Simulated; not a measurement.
# Sn2Zr6, r2SCAN: a self-consistent calculation at fixed positions

Program: an electronic-structure code (development build), plane waves with its own PAW datasets. The cell is strained, with displaced atoms. It was generated, and needn't be a real material.

## Input

Lengths are in Å, energies in eV and positions fractional. Keys for the starting density, mixing and convergence are left out.

```yaml
crystal:
  lattice:
    - [5.746717, -0.002125, 0.040408]
    - [-0.002125, 5.659556, 0.023992]
    - [0.040408, 0.023992, 5.540299]
  atoms:
    - { symbol: Sn, position: [0.0357, 0.002622, 0.97396] }
    - { symbol: Sn, position: [0.465118, 0.53606, 0.48847] }
    - { symbol: Zr, position: [0.260415, 0.941658, 0.490806] }
    - { symbol: Zr, position: [0.532695, 0.716044, 0.976948] }
    - { symbol: Zr, position: [0.784858, 0.002961, 0.512871] }
    - { symbol: Zr, position: [0.517549, 0.225711, 0.031694] }
    - { symbol: Zr, position: [0.004827, 0.523296, 0.736531] }
    - { symbol: Zr, position: [0.00266, 0.490398, 0.230712] }
kpoints:
  mp_grid: { grid: [3, 3, 3], shift: [0.5, 0.0, 0.5] }
magnetization:
  spin_polarized: false
scf:
  occupations: { method: fermi_dirac }
  lower_state_search: "off"
hamiltonian:
  pseudopotentials: { kind: paw }
  xc: r2scan
basis:
  ecutwfc: 500
```

## Result

- Free energy: -37249.1507 eV per cell, -4656.1438 eV per atom (its zero depends on the PAW datasets)
- Energy extrapolated to zero smearing: -37248.9912 eV per cell
- Valence electrons: 100
- k-points at the start of the run: 14
- Spin: not polarised

Electrons near each atom are the smooth valence density's integral over a sphere (radii in Å: Sn 1.40, Zr 1.40). The spheres may overlap, only waves up to 11 Å⁻¹ are summed, and the values aren't ionic charges.

| Atom | Electrons |
|---|---|
| Sn 1 | 12.46 |
| Sn 2 | 12.54 |
| Zr 3 | 10.21 |
| Zr 4 | 10.12 |
| Zr 5 | 10.05 |
| Zr 6 | 10.04 |
| Zr 7 | 10.17 |
| Zr 8 | 10.11 |

Long-wave Fourier components of the smooth valence density, as its integral over the cell times exp(-iG·r), in electrons:

| h k l | d, Å | Re | Im |
|---|---|---|---|
| 1 0 0 | 5.746 | 1.71 | -2.86 |
| 0 1 0 | 5.659 | -0.81 | 6.52 |
| 0 0 1 | 5.540 | -0.04 | 0.83 |
| 1 -1 0 | 4.034 | 2.71 | 2.15 |
| 1 1 0 | 4.030 | 8.24 | -1.34 |
| 1 0 1 | 4.017 | 2.53 | 5.63 |
| 0 1 1 | 3.976 | -0.09 | -3.14 |
| 1 0 -1 | 3.960 | 4.18 | -0.31 |
| 0 1 -1 | 3.942 | 7.73 | -7.37 |
| 1 1 1 | 3.284 | -4.03 | -1.47 |
| 1 -1 1 | 3.267 | 1.63 | -4.33 |
| 1 -1 -1 | 3.255 | 3.87 | -7.96 |
| 1 1 -1 | 3.234 | -4.48 | -3.22 |
| 2 0 0 | 2.873 | 25.6 | -1.06 |

This state isn't known to be the ground state.
